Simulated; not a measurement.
# Sr7Se7, PBE: a self-consistent calculation at fixed positions

Program: an electronic-structure code (development build), plane waves with its own PAW datasets. The cell is a slab in vacuum. It was generated, and needn't be a real material.

## Input

Lengths are in Å, energies in eV and positions fractional. Keys for the starting density, mixing and convergence are left out.

```yaml
crystal:
  lattice:
    - [4.404775, 0.0, 0.0]
    - [2.165299, 3.934842, 0.0]
    - [0.0, 0.0, 41.37428674]
  atoms:
    - { symbol: Sr, position: [0.211972, 0.27956, 0.23726041] }
    - { symbol: Sr, position: [0.458243, 0.73705, 0.32889187] }
    - { symbol: Sr, position: [0.830887, 0.04123, 0.41645325] }
    - { symbol: Sr, position: [0.225638, 0.332492, 0.50678655] }
    - { symbol: Sr, position: [0.563191, 0.788779, 0.60420721] }
    - { symbol: Sr, position: [0.810099, 0.097158, 0.69750989] }
    - { symbol: Sr, position: [0.143682, 0.592148, 0.79908886] }
    - { symbol: Se, position: [0.508809, 0.618668, 0.20091114] }
    - { symbol: Se, position: [0.8029, 0.022018, 0.29048908] }
    - { symbol: Se, position: [0.15146, 0.428254, 0.38043504] }
    - { symbol: Se, position: [0.430887, 0.747946, 0.46425655] }
    - { symbol: Se, position: [0.917094, 0.028438, 0.5648432] }
    - { symbol: Se, position: [0.125242, 0.451128, 0.64975113] }
    - { symbol: Se, position: [0.494323, 0.829412, 0.7472953] }
kpoints:
  mp_grid: { grid: [5, 5, 1], shift: [0.0, 0.5, 0.0] }
magnetization:
  spin_polarized: false
scf:
  occupations: { method: fermi_dirac }
hamiltonian:
  pseudopotentials: { kind: paw }
  xc: pbe
basis:
  ecutwfc: 420
efield:
  axis: 3
  dipole_correction: true
```

## Result

- Free energy: -63116.4460 eV per cell, -4508.3176 eV per atom (its zero depends on the PAW datasets)
- Energy extrapolated to zero smearing: -63116.3226 eV per cell
- Valence electrons: 182
- k-points at the start of the run: 13
- Spin: not polarised

Electrons near each atom are the smooth valence density's integral over a sphere (radii in Å: Sr 1.40, Se 1.40). The spheres may overlap, only waves up to 11 Å⁻¹ are summed, and the values aren't ionic charges.

| Atom | Electrons |
|---|---|
| Sr 1 | 8.04 |
| Sr 2 | 8.02 |
| Sr 3 | 8.05 |
| Sr 4 | 7.97 |
| Sr 5 | 8.05 |
| Sr 6 | 7.97 |
| Sr 7 | 7.93 |
| Se 8 | 14.87 |
| Se 9 | 15.06 |
| Se 10 | 15.10 |
| Se 11 | 15.08 |
| Se 12 | 15.05 |
| Se 13 | 15.04 |
| Se 14 | 14.99 |

Long-wave Fourier components of the smooth valence density, as its integral over the cell times exp(-iG·r), in electrons:

| h k l | d, Å | Re | Im |
|---|---|---|---|
| 0 0 1 | 41.374 | -81.3 | -8.21 |
| 0 0 2 | 20.687 | -34.8 | -1.52 |
| 0 0 3 | 13.791 | 8.19 | 2.38 |
| 0 0 4 | 10.344 | 16.2 | 6.82 |
| 0 0 5 | 8.275 | 17.9 | -1.42 |
| 0 0 6 | 6.896 | -10.5 | -0.01 |
| 0 0 7 | 5.911 | -10.5 | -11.9 |
| 0 0 8 | 5.172 | -6.42 | 2.38 |
| 0 0 9 | 4.597 | 5.86 | 11.2 |
| 0 0 10 | 4.137 | 7.59 | 18.4 |
| 0 1 0 | 3.935 | 0.90 | 18.1 |
| 0 1 1 | 3.917 | -14.3 | 4.53 |
| 0 1 -1 | 3.917 | -1.86 | -5.61 |
| 0 1 2 | 3.865 | 1.22 | -7.63 |

This state isn't known to be the ground state.
